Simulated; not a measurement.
# HgPd, ωPBEh: a self-consistent calculation at fixed positions

Program: an electronic-structure code (development build), plane waves with its own PAW datasets. The cell is a known structure type with other elements put in, then strained and with its atoms displaced. It was generated, and needn't be a real material.

## Input

Lengths are in Å, energies in eV and positions fractional. Keys for the starting density, mixing and convergence are left out.

```yaml
crystal:
  lattice:
    - [3.543436, 0.040715, 0.072714]
    - [0.040715, 3.413327, 0.025981]
    - [0.072714, 0.025981, 3.572479]
  atoms:
    - { symbol: Hg, position: [0.026269, 0.970239, 0.037794] }
    - { symbol: Pd, position: [0.442793, 0.581514, 0.479699] }
kpoints:
  mp_grid: { grid: [3, 4, 3], shift: [0, 0, 0] }
magnetization:
  spin_polarized: false
scf:
  occupations: { method: methfessel_paxton, width: 0.0118 }
hamiltonian:
  pseudopotentials: { kind: paw }
  xc: wpbeh
basis:
  ecutwfc: 420
```

## Result

The hybrid ran on the mesh above. Its free energy and density were then corrected to a 5×5×5 mesh, by adding the change that a PBE run showed between the two meshes.

- Free energy: -20777.9048 eV per cell, -10388.9524 eV per atom (its zero depends on the PAW datasets)
- Valence electrons: 38
- k-points at the start of the run: 19
- Spin: not polarised

Electrons near each atom are the smooth valence density's integral over a sphere (radii in Å: Hg 1.40, Pd 1.40). The spheres may overlap, only waves up to 11 Å⁻¹ are summed, and the values aren't ionic charges.

| Atom | Electrons |
|---|---|
| Hg 1 | 18.54 |
| Pd 2 | 17.17 |

Long-wave Fourier components of the smooth valence density, as its integral over the cell times exp(-iG·r), in electrons:

| h k l | d, Å | Re | Im |
|---|---|---|---|
| 0 0 1 | 3.570 | 0.69 | -5.03 |
| 1 0 0 | 3.541 | 1.62 | -6.95 |
| 0 1 0 | 3.412 | 2.35 | 8.89 |
| 1 0 1 | 2.567 | 18.9 | 0.55 |
| 1 1 0 | 2.486 | 20.1 | -1.27 |
| 0 1 1 | 2.484 | 19.5 | -4.22 |
| 1 0 -1 | 2.464 | 19.7 | 2.98 |
| 0 1 -1 | 2.450 | 17.1 | -1.58 |
| 1 -1 0 | 2.429 | 15.7 | 3.85 |
| 1 1 1 | 2.078 | 0.18 | -1.57 |
| 1 -1 1 | 2.025 | 2.50 | -10.8 |
| 1 1 -1 | 2.004 | 0.36 | 4.09 |
| 1 -1 -1 | 1.992 | 2.24 | -5.92 |
| 0 0 2 | 1.785 | 11.7 | -1.36 |

This state isn't known to be the ground state.
